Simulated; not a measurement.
# B2Lu, PBE: a self-consistent calculation at fixed positions

Program: an electronic-structure code (development build), plane waves with its own PAW datasets. The cell is strained, with displaced atoms. It was generated, and needn't be a real material.

## Input

Lengths are in Å, energies in eV and positions fractional. Keys for the starting density, mixing and convergence are left out.

```yaml
crystal:
  lattice:
    - [3.247051, -0.005594, 0.118852]
    - [-1.62837, 2.86982, -0.084985]
    - [0.135774, -0.033715, 3.670556]
  atoms:
    - { symbol: B, position: [0.322551, 0.629353, 0.514931] }
    - { symbol: B, position: [0.653861, 0.31606, 0.525398] }
    - { symbol: Lu, position: [0.980362, 0.030899, 0.01506] }
kpoints:
  mp_grid: { grid: [6, 6, 5], shift: [0.0, 0.5, 0.5] }
magnetization:
  spin_polarized: false
scf:
  occupations: { method: fermi_dirac }
  lower_state_search: "off"
hamiltonian:
  pseudopotentials: { kind: paw }
  xc: pbe
basis:
  ecutwfc: 420
```

## Result

- Free energy: -15045.9999 eV per cell, -5015.3333 eV per atom (its zero depends on the PAW datasets)
- Energy extrapolated to zero smearing: -15045.9847 eV per cell
- Valence electrons: 31
- k-points at the start of the run: 90
- Spin: not polarised

Electrons near each atom are the smooth valence density's integral over a sphere (radii in Å: B 1.15, Lu 1.40). The spheres may overlap, only waves up to 11 Å⁻¹ are summed, and the values aren't ionic charges.

| Atom | Electrons |
|---|---|
| B 1 | 3.03 |
| B 2 | 3.03 |
| Lu 3 | 23.22 |

Long-wave Fourier components of the smooth valence density, as the integral over the cell of the density times exp(-iG·r), in electrons:

| h k l | d, Å | Re | Im |
|---|---|---|---|
| 0 0 1 | 3.663 | 15.4 | -1.34 |
| 0 1 0 | 2.867 | 15.0 | -3.51 |
| 1 -1 0 | 2.824 | 14.6 | 5.31 |
| 1 0 0 | 2.818 | 15.1 | 1.94 |
| 1 -1 1 | 2.320 | 14.8 | 2.99 |
| 1 0 1 | 2.295 | 15.0 | 0.36 |
| 0 1 -1 | 2.277 | 14.9 | -1.14 |
| 0 1 1 | 2.238 | 14.2 | -3.91 |
| 1 0 -1 | 2.176 | 14.0 | 3.09 |
| 1 -1 -1 | 2.162 | 12.9 | 5.40 |
| 0 0 2 | 1.831 | 11.7 | -2.27 |
| 1 -2 0 | 1.648 | 8.85 | 4.76 |
| 1 1 0 | 1.644 | 10.1 | -0.63 |
| 2 -1 0 | 1.620 | 8.89 | 4.10 |

This state isn't known to be the ground state.
